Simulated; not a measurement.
# O12Ti4Ru4, PBE +U: a self-consistent calculation at fixed positions

Program: an electronic-structure code (development build), plane waves with its own PAW datasets. The cell is a known structure type with other elements put in, at an estimated volume. It was generated, and needn't be a real material.

## Input

Lengths are in Å, energies in eV and positions fractional. Keys for the starting density, mixing and convergence are left out.

```yaml
crystal:
  lattice:
    - [2.35981279, -4.53316128, 0.0]
    - [0.0, 2.88080013, -4.22128938]
    - [11.06794106, 0.0, 0.0]
  atoms:
    - { symbol: O, position: [0.823, 0.779, 0.3675] }
    - { symbol: O, position: [0.823, 0.779, 0.8675] }
    - { symbol: O, position: [0.486, 0.044, 0.3675] }
    - { symbol: O, position: [0.486, 0.044, 0.8675] }
    - { symbol: O, position: [0.221, 0.442, 0.3675] }
    - { symbol: O, position: [0.221, 0.442, 0.8675] }
    - { symbol: O, position: [0.177, 0.221, 0.1325] }
    - { symbol: O, position: [0.177, 0.221, 0.6325] }
    - { symbol: O, position: [0.514, 0.956, 0.1325] }
    - { symbol: O, position: [0.514, 0.956, 0.6325] }
    - { symbol: O, position: [0.779, 0.558, 0.1325] }
    - { symbol: O, position: [0.779, 0.558, 0.6325] }
    - { symbol: Ti, position: [0.707, 0.8535, 0.21975] }
    - { symbol: Ti, position: [0.707, 0.8535, 0.71975] }
    - { symbol: Ti, position: [0.293, 0.1465, 0.28025] }
    - { symbol: Ti, position: [0.293, 0.1465, 0.78025] }
    - { symbol: Ru, position: [0.2902, 0.6451, 0.03235] }
    - { symbol: Ru, position: [0.2902, 0.6451, 0.53235] }
    - { symbol: Ru, position: [0.7098, 0.3549, 0.46765] }
    - { symbol: Ru, position: [0.7098, 0.3549, 0.96765] }
kpoints:
  mp_grid: { grid: [5, 4, 2], shift: [0.5, 0.0, 0.0] }
magnetization:
  spin_polarized: true
scf:
  occupations: { method: fermi_dirac }
hamiltonian:
  pseudopotentials: { kind: paw }
  xc: pbe
  hubbard:
    projectors: atomic
    sites:
      - { species: Ru, l: d, u_eff: 2.87 }
      - { species: Ti, l: d, u_eff: 4.33 }
basis:
  ecutwfc: 420
```

## Result

- Free energy: -40301.2573 eV per cell, -2015.0629 eV per atom (its zero depends on the PAW datasets)
- Energy extrapolated to zero smearing: -40301.2395 eV per cell
- Valence electrons: 184
- k-points at the start of the run: 22
- Spin: collinear, with every site's spin moment under 0.01 μB

Electrons near each atom are the smooth valence density's integral over a sphere (radii in Å: O 0.95, Ti 1.40, Ru 1.40). The spheres may overlap, only waves up to 11 Å⁻¹ are summed, and the values aren't ionic charges.

| Atom | Electrons |
|---|---|
| O 1 | 5.77 |
| O 2 | 5.77 |
| O 3 | 5.77 |
| O 4 | 5.77 |
| O 5 | 5.77 |
| O 6 | 5.77 |
| O 7 | 5.77 |
| O 8 | 5.77 |
| O 9 | 5.77 |
| O 10 | 5.77 |
| O 11 | 5.77 |
| O 12 | 5.77 |
| Ti 13 | 11.95 |
| Ti 14 | 11.95 |
| Ti 15 | 11.95 |
| Ti 16 | 11.95 |
| Ru 17 | 15.23 |
| Ru 18 | 15.23 |
| Ru 19 | 15.23 |
| Ru 20 | 15.23 |

Long-wave Fourier components of the smooth valence density, as its integral over the cell times exp(-iG·r), in electrons:

| h k l | d, Å | Re | Im |
|---|---|---|---|
| 0 0 2 | 4.682 | 6.18 | 0.00 |
| 0 1 0 | 4.221 | -4.02 | 0.00 |
| 1 0 2 | 4.221 | -4.02 | 0.00 |
| 1 -1 0 | 4.221 | -4.02 | 0.00 |
| 0 1 2 | 3.744 | -27.6 | 0.00 |
| 1 0 0 | 3.744 | -27.6 | 0.00 |
| 1 -1 2 | 3.744 | -27.6 | 0.00 |
| 1 0 4 | 2.751 | -48.3 | 0.00 |
| 0 1 -2 | 2.751 | -48.3 | 0.00 |
| 1 -1 -2 | 2.751 | -48.3 | 0.00 |
| 1 1 2 | 2.555 | 35.4 | 0.00 |
| 1 -2 0 | 2.555 | 35.4 | 0.00 |
| 2 -1 2 | 2.555 | 35.4 | 0.00 |
| 1 -1 4 | 2.372 | -0.06 | 0.00 |

This state isn't known to be the ground state.
